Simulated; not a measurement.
# O2NH2, a composed functional: a self-consistent calculation at fixed positions

Program: an electronic-structure code (development build), plane waves with its own PAW datasets. The system is an isolated atom, molecule or cluster in a periodic box.

## Input

Lengths are in Å, energies in eV and positions fractional. Keys for the starting density, mixing and convergence are left out.

```yaml
crystal:
  lattice:
    - [9.791681, 0.0, 0.0]
    - [0.0, 10.0797, 0.0]
    - [0.0, 0.0, 9.139926]
  atoms:
    - { symbol: O, position: [0.440133478, 0.531787828, 0.410960301] }
    - { symbol: O, position: [0.405798193, 0.454459925, 0.516352354] }
    - { symbol: "N", position: [0.528994008, 0.386040798, 0.561085638], spin: 1.0 }
    - { symbol: H, position: [0.404672536, 0.613959202, 0.437194796] }
    - { symbol: H, position: [0.595327464, 0.459962995, 0.589039699] }
kpoints:
  mp_grid: { grid: [1, 1, 1], shift: [0.0, 0.0, 0.0] }
magnetization:
  spin_polarized: true
scf:
  occupations: { method: fermi_dirac, width: 0.0328 }
hamiltonian:
  pseudopotentials: { kind: paw }
  xc: { exchange: r2scan, correlation: pbesol }
basis:
  ecutwfc: 500
```

## Result

- Free energy: -1550.2985 eV per cell, -310.0597 eV per atom (its zero depends on the PAW datasets)
- Energy extrapolated to zero smearing: -1550.2985 eV per cell
- Valence electrons: 19
- k-points at the start of the run: 1
- Spin: collinear
- Total spin moment of the cell: about 1.0 μB

Electrons near each atom are the smooth valence density's integral over a sphere (radii in Å: O 0.95, N 1.02, H 0.66). The spheres may overlap, only waves up to 11 Å⁻¹ are summed, and the values aren't ionic charges. The spin moments are the program's own, from other spheres that don't overlap.

| Atom | Electrons | Spin moment, μB |
|---|---|---|
| O 1 | 6.20 | 0.02 |
| O 2 | 6.07 | 0.07 |
| N 3 | 4.99 | 0.23 |
| H 4 | 1.17 | 0.00 |
| H 5 | 0.98 | 0.00 |

Long-wave Fourier components of the smooth valence density, as its integral over the cell times exp(-iG·r), in electrons:

| h k l | d, Å | Re | Im |
|---|---|---|---|
| 0 1 0 | 10.080 | -16.5 | -3.53 |
| 1 0 0 | 9.792 | -16.5 | -4.51 |
| 0 0 1 | 9.140 | -16.7 | -0.59 |
| 1 1 0 | 7.023 | 14.7 | 7.53 |
| 1 -1 0 | 7.023 | 13.9 | 1.21 |
| 0 1 1 | 6.771 | 16.7 | 4.26 |
| 0 1 -1 | 6.771 | 12.3 | 2.31 |
| 1 0 1 | 6.681 | 13.0 | 4.61 |
| 1 0 -1 | 6.681 | 16.0 | 3.57 |
| 1 1 1 | 5.569 | -13.5 | -7.90 |
| 1 1 -1 | 5.569 | -12.1 | -5.86 |
| 1 -1 1 | 5.569 | -8.93 | -1.78 |
| 1 -1 -1 | 5.569 | -15.6 | -0.26 |
| 0 2 0 | 5.040 | 10.7 | 4.76 |

This state isn't known to be the ground state.
